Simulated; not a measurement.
# Y3Ag3Mg3, r2SCAN: a self-consistent calculation at fixed positions

Program: an electronic-structure code (development build), plane waves with its own PAW datasets. The cell is a known structure type with other elements put in, at an estimated volume, with no exact symmetry. It was generated, and needn't be a real material.

## Input

Lengths are in Å, energies in eV and positions fractional. Keys for the starting density, mixing and convergence are left out.

```yaml
crystal:
  lattice:
    - [3.84712011, 6.63722357, -0.04735438]
    - [-3.78013614, 6.59854997, -0.015474]
    - [-0.01721986, -0.01959293, 4.13449635]
  atoms:
    - { symbol: "Y", position: [0.586184, 0.413738, 0.543906] }
    - { symbol: "Y", position: [0.428704, 0.991206, 0.463118] }
    - { symbol: "Y", position: [0.985991, 0.57902, 0.466892] }
    - { symbol: Ag, position: [0.331873, 0.321261, 0.87798] }
    - { symbol: Ag, position: [0.688631, 0.667214, 0.029052] }
    - { symbol: Ag, position: [0.01657, 0.99792, 0.470489] }
    - { symbol: Mg, position: [0.214285, 0.770659, 0.977137] }
    - { symbol: Mg, position: [0.759152, 0.014206, 0.050452] }
    - { symbol: Mg, position: [0.029729, 0.226583, 0.004717] }
kpoints:
  mp_grid: { grid: [3, 3, 4], shift: [0.5, 0.5, 0.0] }
magnetization:
  spin_polarized: false
scf:
  occupations: { method: fermi_dirac, width: 0.0844 }
  lower_state_search: "off"
hamiltonian:
  pseudopotentials: { kind: paw }
  xc: r2scan
basis:
  ecutwfc: 500
```

## Result

- Free energy: -40171.8043 eV per cell, -4463.5338 eV per atom (its zero depends on the PAW datasets)
- Energy extrapolated to zero smearing: -40171.7172 eV per cell
- Valence electrons: 120
- k-points at the start of the run: 19
- Spin: not polarised

Electrons near each atom are the smooth valence density's integral over a sphere (radii in Å: Y 1.40, Ag 1.40, Mg 1.40). The spheres may overlap, only waves up to 11 Å⁻¹ are summed, and the values aren't ionic charges.

| Atom | Electrons |
|---|---|
| Y 1 | 8.75 |
| Y 2 | 8.79 |
| Y 3 | 8.81 |
| Ag 4 | 18.24 |
| Ag 5 | 18.23 |
| Ag 6 | 18.28 |
| Mg 7 | 9.02 |
| Mg 8 | 9.03 |
| Mg 9 | 9.05 |

Long-wave Fourier components of the smooth valence density, as its integral over the cell times exp(-iG·r), in electrons:

| h k l | d, Å | Re | Im |
|---|---|---|---|
| 1 0 0 | 6.637 | 6.77 | -0.76 |
| 1 1 0 | 6.617 | -0.57 | -1.00 |
| 0 1 0 | 6.580 | 6.10 | -1.01 |
| 0 0 1 | 4.134 | 14.2 | 2.22 |
| 2 1 0 | 3.836 | 28.0 | -8.22 |
| 1 -1 0 | 3.813 | 30.1 | -4.08 |
| 1 2 0 | 3.802 | 30.6 | 1.69 |
| 1 0 -1 | 3.528 | -22.5 | 10.9 |
| 1 1 -1 | 3.521 | -6.48 | 1.21 |
| 0 1 1 | 3.504 | -0.27 | -7.67 |
| 0 1 -1 | 3.497 | -22.3 | 11.3 |
| 1 1 1 | 3.491 | -23.2 | -2.37 |
| 1 0 1 | 3.490 | 2.81 | -4.98 |
| 2 0 0 | 3.318 | 1.33 | -5.28 |

This state isn't known to be the ground state.
